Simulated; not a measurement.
# Re2O6Li2, a composed functional: a self-consistent calculation at fixed positions

Program: an electronic-structure code (development build), plane waves with its own PAW datasets. The cell is a known structure type with other elements put in, at an estimated volume. It was generated, and needn't be a real material.

## Input

Lengths are in Å, energies in eV and positions fractional. Keys for the starting density, mixing and convergence are left out.

```yaml
crystal:
  lattice:
    - [2.37989567, 4.12209726, 0.0]
    - [-2.37989567, 4.12209726, 0.0]
    - [0.0, 0.0, 4.49333303]
  atoms:
    - { symbol: Re, position: [0.3333, 0.3334, 0.25] }
    - { symbol: Re, position: [0.6666, 0.6667, 0.75] }
    - { symbol: O, position: [0.33, 0.67, 0.0] }
    - { symbol: O, position: [0.33, 0.0, 0.5] }
    - { symbol: O, position: [0.0, 0.33, 0.0] }
    - { symbol: O, position: [0.67, 0.33, 0.5] }
    - { symbol: O, position: [0.67, 0.0, 0.0] }
    - { symbol: O, position: [0.0, 0.67, 0.5] }
    - { symbol: Li, position: [0.0, 0.0, 0.25] }
    - { symbol: Li, position: [0.0, 0.0, 0.75] }
kpoints:
  mp_grid: { grid: [5, 5, 4], shift: [0.0, 0.0, 0.0] }
magnetization:
  spin_polarized: false
scf:
  occupations: { method: fermi_dirac, width: 0.019 }
  lower_state_search: "off"
hamiltonian:
  pseudopotentials: { kind: paw }
  xc: { exchange: { rpbe: 0.71, pbe: 0.29 }, correlation: lda }
basis:
  ecutwfc: 420
```

## Result

- Free energy: -25805.0104 eV per cell, -2580.5010 eV per atom (its zero depends on the PAW datasets)
- Energy extrapolated to zero smearing: -25805.0079 eV per cell
- Valence electrons: 72
- k-points at the start of the run: 33
- Spin: not polarised

Electrons near each atom are the smooth valence density's integral over a sphere (radii in Å: Re 1.40, O 0.95, Li 1.40). The spheres may overlap, only waves up to 11 Å⁻¹ are summed, and the values aren't ionic charges.

| Atom | Electrons |
|---|---|
| Re 1 | 14.46 |
| Re 2 | 14.46 |
| O 3 | 5.86 |
| O 4 | 5.86 |
| O 5 | 5.86 |
| O 6 | 5.86 |
| O 7 | 5.86 |
| O 8 | 5.86 |
| Li 9 | 4.68 |
| Li 10 | 4.68 |

Long-wave Fourier components of the smooth valence density, as the integral over the cell of the density times exp(-iG·r), in electrons:

| h k l | d, Å | Re | Im |
|---|---|---|---|
| 0 1 0 | 4.122 | -5.60 | 0.00 |
| 1 0 0 | 4.122 | -5.60 | 0.00 |
| 1 1 0 | 4.122 | -5.59 | 0.00 |
| 0 1 1 | 3.038 | -14.1 | 0.00 |
| 0 1 -1 | 3.038 | 14.1 | 0.00 |
| 1 0 1 | 3.038 | -14.1 | 0.00 |
| 1 0 -1 | 3.038 | 14.1 | 0.00 |
| 1 1 1 | 3.038 | 14.1 | 0.00 |
| 1 1 -1 | 3.038 | -14.1 | 0.00 |
| 1 -1 0 | 2.380 | 4.36 | 0.01 |
| 1 2 0 | 2.380 | 4.36 | 0.00 |
| 2 1 0 | 2.380 | 4.36 | 0.00 |
| 0 0 2 | 2.247 | 6.75 | 0.00 |
| 1 -1 1 | 2.103 | 0.00 | 17.0 |

This state isn't known to be the ground state.
